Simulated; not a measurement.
# HfAu, a composed functional: a self-consistent calculation at fixed positions

Program: an electronic-structure code (development build), plane waves with its own PAW datasets. The cell is a crystal's, with a point defect. It was generated, and needn't be a real material.

## Input

Lengths are in Å, energies in eV and positions fractional. Keys for the starting density, mixing and convergence are left out.

```yaml
crystal:
  lattice:
    - [-0.003908, 3.267131, -0.005048]
    - [3.187652, -0.003908, 0.011314]
    - [1.571552, 1.640678, -5.858285]
  atoms:
    - { symbol: Hf, position: [0.536826, 0.758823, 0.733577] }
    - { symbol: Au, position: [0.003198, 0.11177, 0.958624] }
kpoints:
  mp_grid: { grid: [4, 4, 2], shift: [0, 0, 0] }
magnetization:
  spin_polarized: false
scf:
  occupations: { method: cold, width: 0.0104 }
hamiltonian:
  pseudopotentials: { kind: paw }
  xc: { exchange: pbesol, correlation: pbesol, exx: { coeff: 0.238 } }
basis:
  ecutwfc: 420
```

## Result

The hybrid ran on the mesh above. Its free energy and density were then corrected to a 6×6×3 mesh, by adding the change that a PBEsol run showed between the two meshes.

- Free energy: -28671.2277 eV per cell, -14335.6139 eV per atom (its zero depends on the PAW datasets)
- Valence electrons: 45
- k-points at the start of the run: 20
- Spin: not polarised

Electrons near each atom are the smooth valence density's integral over a sphere (radii in Å: Hf 1.40, Au 1.40). The spheres may overlap, only waves up to 11 Å⁻¹ are summed, and the values aren't ionic charges.

| Atom | Electrons |
|---|---|
| Hf 1 | 24.09 |
| Au 2 | 18.16 |

Long-wave Fourier components of the smooth valence density, as its integral over the cell times exp(-iG·r), in electrons:

| h k l | d, Å | Re | Im |
|---|---|---|---|
| 0 0 1 | 5.861 | 13.7 | 27.0 |
| 1 0 1 | 3.150 | 9.44 | -14.7 |
| 1 0 0 | 3.145 | -5.11 | 3.61 |
| 0 1 0 | 3.081 | 10.0 | 9.75 |
| 0 1 1 | 3.071 | -6.65 | -5.78 |
| 0 0 2 | 2.931 | -7.06 | 2.41 |
| 1 0 2 | 2.510 | 23.7 | 4.28 |
| 1 0 -1 | 2.503 | 14.2 | 11.6 |
| 0 1 -1 | 2.478 | 20.3 | -10.2 |
| 0 1 2 | 2.462 | 11.6 | -16.4 |
| 1 -1 0 | 2.284 | 9.12 | 19.1 |
| 1 1 1 | 2.279 | 21.3 | -6.37 |
| 1 -1 1 | 2.134 | -8.49 | 7.20 |
| 1 1 0 | 2.126 | 2.04 | -17.6 |

This state isn't known to be the ground state.
